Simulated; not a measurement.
# Ho8Tl4, PBE: a self-consistent calculation at fixed positions

Program: an electronic-structure code (development build), plane waves with its own PAW datasets. The cell is a known structure type with other elements put in, at an estimated volume. It was generated, and needn't be a real material.

## Input

Lengths are in Å, energies in eV and positions fractional. Keys for the starting density, mixing and convergence are left out.

```yaml
crystal:
  lattice:
    - [0.0, 9.16407176, 0.0]
    - [5.29087865, 0.0, 0.0]
    - [0.0, 0.0, 6.53308577]
  atoms:
    - { symbol: Ho, position: [0.0, 0.0, 0.0], spin: 4.0 }
    - { symbol: Ho, position: [0.5, 0.5, 0.0], spin: -4.0 }
    - { symbol: Ho, position: [0.0, 0.0, 0.5], spin: 4.0 }
    - { symbol: Ho, position: [0.5, 0.5, 0.5], spin: -4.0 }
    - { symbol: Tl, position: [0.33335, 0.99995, 0.25] }
    - { symbol: Tl, position: [0.83335, 0.49995, 0.25] }
    - { symbol: Tl, position: [0.16665, 0.49995, 0.75] }
    - { symbol: Tl, position: [0.66665, 0.99995, 0.75] }
    - { symbol: Ho, position: [0.33335, 0.99995, 0.75], spin: 4.0 }
    - { symbol: Ho, position: [0.83335, 0.49995, 0.75], spin: -4.0 }
    - { symbol: Ho, position: [0.16665, 0.49995, 0.25], spin: 4.0 }
    - { symbol: Ho, position: [0.66665, 0.99995, 0.25], spin: -4.0 }
kpoints:
  mp_grid: { grid: [2, 4, 3], shift: [0.0, 0.5, 0.0] }
magnetization:
  spin_polarized: true
scf:
  occupations: { method: fermi_dirac }
hamiltonian:
  pseudopotentials: { kind: paw }
  xc: pbe
basis:
  ecutwfc: 420
```

## Result

- Free energy: -136334.5901 eV per cell, -11361.2158 eV per atom (its zero depends on the PAW datasets)
- Energy extrapolated to zero smearing: -136334.0919 eV per cell
- Valence electrons: 220
- k-points at the start of the run: 12 (the crystal's symmetry wasn't imposed)
- Spin: collinear

Electrons near each atom are the smooth valence density's integral over a sphere (radii in Å: Ho 1.40, Tl 1.40). The spheres may overlap, only waves up to 11 Å⁻¹ are summed, and the values aren't ionic charges. The spin moments are the program's own, from other spheres that don't overlap.

| Atom | Electrons | Spin moment, μB |
|---|---|---|
| Ho 1 | 18.92 | 3.48 |
| Ho 2 | 18.92 | -3.48 |
| Ho 3 | 18.92 | 3.48 |
| Ho 4 | 18.92 | -3.48 |
| Tl 5 | 11.50 | 0.00 |
| Tl 6 | 11.50 | 0.00 |
| Tl 7 | 11.50 | -0.01 |
| Tl 8 | 11.50 | 0.01 |
| Ho 9 | 18.93 | 3.54 |
| Ho 10 | 18.93 | -3.54 |
| Ho 11 | 18.93 | 3.54 |
| Ho 12 | 18.93 | -3.54 |

Long-wave Fourier components of the smooth valence density, as its integral over the cell times exp(-iG·r), in electrons:

| h k l | d, Å | Re | Im |
|---|---|---|---|
| 2 0 0 | 4.582 | 14.2 | 0.00 |
| 1 1 0 | 4.582 | 14.2 | -0.02 |
| 1 -1 0 | 4.582 | 14.2 | 0.02 |
| 2 0 1 | 3.751 | -23.7 | 0.00 |
| 2 0 -1 | 3.751 | 23.7 | 0.00 |
| 1 1 1 | 3.751 | 23.7 | 0.01 |
| 1 1 -1 | 3.751 | -23.7 | -0.01 |
| 1 -1 1 | 3.751 | 23.7 | -0.01 |
| 1 -1 -1 | 3.751 | -23.7 | 0.01 |
| 0 0 2 | 3.267 | -30.5 | 0.00 |
| 2 0 2 | 2.660 | 86.0 | 0.00 |
| 2 0 -2 | 2.660 | 86.0 | 0.00 |
| 1 1 2 | 2.660 | 86.0 | 0.01 |
| 1 1 -2 | 2.660 | 86.0 | 0.01 |

A later search on this cell and these settings reached a state 1.2 meV per atom lower, so the state above isn't the ground state. An open f shell has many self-consistent states, and a run often ends in a higher one.
